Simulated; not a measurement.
# Rh2O8Cd2Li4, r2SCAN: a self-consistent calculation at fixed positions

Program: an electronic-structure code (development build), plane waves with its own PAW datasets. The cell is a known structure type with other elements put in, at an estimated volume. It was generated, and needn't be a real material.

## Input

Lengths are in Å, energies in eV and positions fractional. Keys for the starting density, mixing and convergence are left out.

```yaml
crystal:
  lattice:
    - [6.502726, 0.0, 0.0]
    - [0.0, 5.356914, 0.0]
    - [0.0, 0.0, 5.023944]
  atoms:
    - { symbol: Rh, position: [0.5, 0.187, 0.001] }
    - { symbol: Rh, position: [0.0, 0.813, 0.501] }
    - { symbol: O, position: [0.5, 0.194, 0.38] }
    - { symbol: O, position: [0.0, 0.806, 0.88] }
    - { symbol: O, position: [0.286, 0.34, 0.893] }
    - { symbol: O, position: [0.214, 0.66, 0.393] }
    - { symbol: O, position: [0.714, 0.34, 0.893] }
    - { symbol: O, position: [0.786, 0.66, 0.393] }
    - { symbol: Cd, position: [0.0, 0.179, 0.0] }
    - { symbol: Cd, position: [0.5, 0.821, 0.5] }
    - { symbol: Li, position: [0.259, 0.333, 0.51] }
    - { symbol: Li, position: [0.241, 0.667, 0.01] }
    - { symbol: Li, position: [0.741, 0.333, 0.51] }
    - { symbol: Li, position: [0.759, 0.667, 0.01] }
    - { symbol: O, position: [0.0, 0.16, 0.441] }
    - { symbol: O, position: [0.5, 0.84, 0.941] }
kpoints:
  mp_grid: { grid: [3, 4, 4], shift: [0.5, 0.0, 0.5] }
magnetization:
  spin_polarized: false
scf:
  occupations: { method: cold, width: 0.0232 }
  lower_state_search: "off"
hamiltonian:
  pseudopotentials: { kind: paw }
  xc: r2scan
basis:
  ecutwfc: 500
```

## Result

- Free energy: -34731.2156 eV per cell, -2170.7010 eV per atom (its zero depends on the PAW datasets)
- Energy extrapolated to zero smearing: -34731.2162 eV per cell
- Valence electrons: 134
- k-points at the start of the run: 12
- Spin: not polarised

Electrons near each atom are the smooth valence density's integral over a sphere (radii in Å: Rh 1.40, O 0.95, Cd 1.40, Li 1.40). The spheres may overlap, only waves up to 11 Å⁻¹ are summed, and the values aren't ionic charges.

| Atom | Electrons |
|---|---|
| Rh 1 | 17.88 |
| Rh 2 | 17.88 |
| O 3 | 5.76 |
| O 4 | 5.76 |
| O 5 | 5.89 |
| O 6 | 5.89 |
| O 7 | 5.89 |
| O 8 | 5.89 |
| Cd 9 | 18.97 |
| Cd 10 | 18.97 |
| Li 11 | 4.12 |
| Li 12 | 4.12 |
| Li 13 | 4.12 |
| Li 14 | 4.12 |
| O 15 | 5.71 |
| O 16 | 5.71 |

Long-wave Fourier components of the smooth valence density, as its integral over the cell times exp(-iG·r), in electrons:

| h k l | d, Å | Re | Im |
|---|---|---|---|
| 0 1 0 | 5.357 | 18.9 | 0.00 |
| 1 1 0 | 4.135 | 0.00 | 0.55 |
| 1 -1 0 | 4.135 | 0.00 | -0.55 |
| 1 0 1 | 3.976 | 0.90 | 0.54 |
| 1 0 -1 | 3.976 | 0.90 | -0.54 |
| 0 1 1 | 3.664 | 1.35 | -40.4 |
| 0 1 -1 | 3.664 | -1.35 | -40.4 |
| 2 0 0 | 3.251 | 44.8 | 0.00 |
| 1 1 1 | 3.192 | 2.82 | 1.81 |
| 1 1 -1 | 3.192 | 2.82 | -1.81 |
| 1 -1 1 | 3.192 | 2.82 | 1.81 |
| 1 -1 -1 | 3.192 | 2.82 | -1.81 |
| 2 1 0 | 2.780 | 38.3 | 0.00 |
| 2 -1 0 | 2.780 | 38.3 | 0.00 |

This state isn't known to be the ground state.
